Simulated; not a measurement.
# Ga2Ti6, PBEsol: a self-consistent calculation at fixed positions

Program: an electronic-structure code (development build), plane waves with its own PAW datasets. The cell is strained, with displaced atoms. It was generated, and needn't be a real material.

## Input

Lengths are in Å, energies in eV and positions fractional. Keys for the starting density, mixing and convergence are left out.

```yaml
crystal:
  lattice:
    - [5.75785, 0.022063, 0.024163]
    - [-2.859818, 4.948716, 0.012386]
    - [0.019504, 0.022805, 4.758619]
  atoms:
    - { symbol: Ga, position: [0.333916, 0.66168, 0.255643] }
    - { symbol: Ga, position: [0.652682, 0.333673, 0.750299] }
    - { symbol: Ti, position: [0.828559, 0.670816, 0.250876] }
    - { symbol: Ti, position: [0.17369, 0.840345, 0.746582] }
    - { symbol: Ti, position: [0.352777, 0.177476, 0.257717] }
    - { symbol: Ti, position: [0.15718, 0.327847, 0.74293] }
    - { symbol: Ti, position: [0.833771, 0.166928, 0.237061] }
    - { symbol: Ti, position: [0.666127, 0.839356, 0.755684] }
kpoints:
  mp_grid: { grid: [4, 4, 4], shift: [0.5, 0.5, 0.0] }
magnetization:
  spin_polarized: false
scf:
  occupations: { method: fermi_dirac, width: 0.0795 }
hamiltonian:
  pseudopotentials: { kind: paw }
  xc: pbesol
basis:
  ecutwfc: 420
```

## Result

- Free energy: -22332.2964 eV per cell, -2791.5371 eV per atom (its zero depends on the PAW datasets)
- Energy extrapolated to zero smearing: -22332.2192 eV per cell
- Valence electrons: 98
- k-points at the start of the run: 32
- Spin: not polarised

Electrons near each atom are the smooth valence density's integral over a sphere (radii in Å: Ga 1.40, Ti 1.40). The spheres may overlap, only waves up to 11 Å⁻¹ are summed, and the values aren't ionic charges.

| Atom | Electrons |
|---|---|
| Ga 1 | 12.21 |
| Ga 2 | 12.23 |
| Ti 3 | 10.89 |
| Ti 4 | 10.89 |
| Ti 5 | 10.91 |
| Ti 6 | 10.90 |
| Ti 7 | 10.91 |
| Ti 8 | 10.91 |

Long-wave Fourier components of the smooth valence density, as its integral over the cell times exp(-iG·r), in electrons:

| h k l | d, Å | Re | Im |
|---|---|---|---|
| 1 0 0 | 4.996 | -3.41 | 0.38 |
| 1 -1 0 | 4.963 | -0.71 | 0.09 |
| 0 1 0 | 4.960 | -1.11 | -0.96 |
| 0 0 1 | 4.758 | -0.40 | 0.03 |
| 1 0 1 | 3.466 | -1.60 | 2.31 |
| 0 1 1 | 3.450 | 3.71 | 1.25 |
| 1 -1 1 | 3.439 | 2.96 | 0.73 |
| 1 -1 -1 | 3.431 | -3.62 | 0.75 |
| 1 0 -1 | 3.425 | 2.19 | 1.48 |
| 0 1 -1 | 3.417 | -2.56 | -1.54 |
| 2 -1 0 | 2.879 | 3.76 | 3.71 |
| 1 1 0 | 2.877 | 3.94 | 1.24 |
| 1 -2 0 | 2.858 | 3.82 | 0.07 |
| 2 0 0 | 2.498 | -24.0 | -0.21 |

This state isn't known to be the ground state.
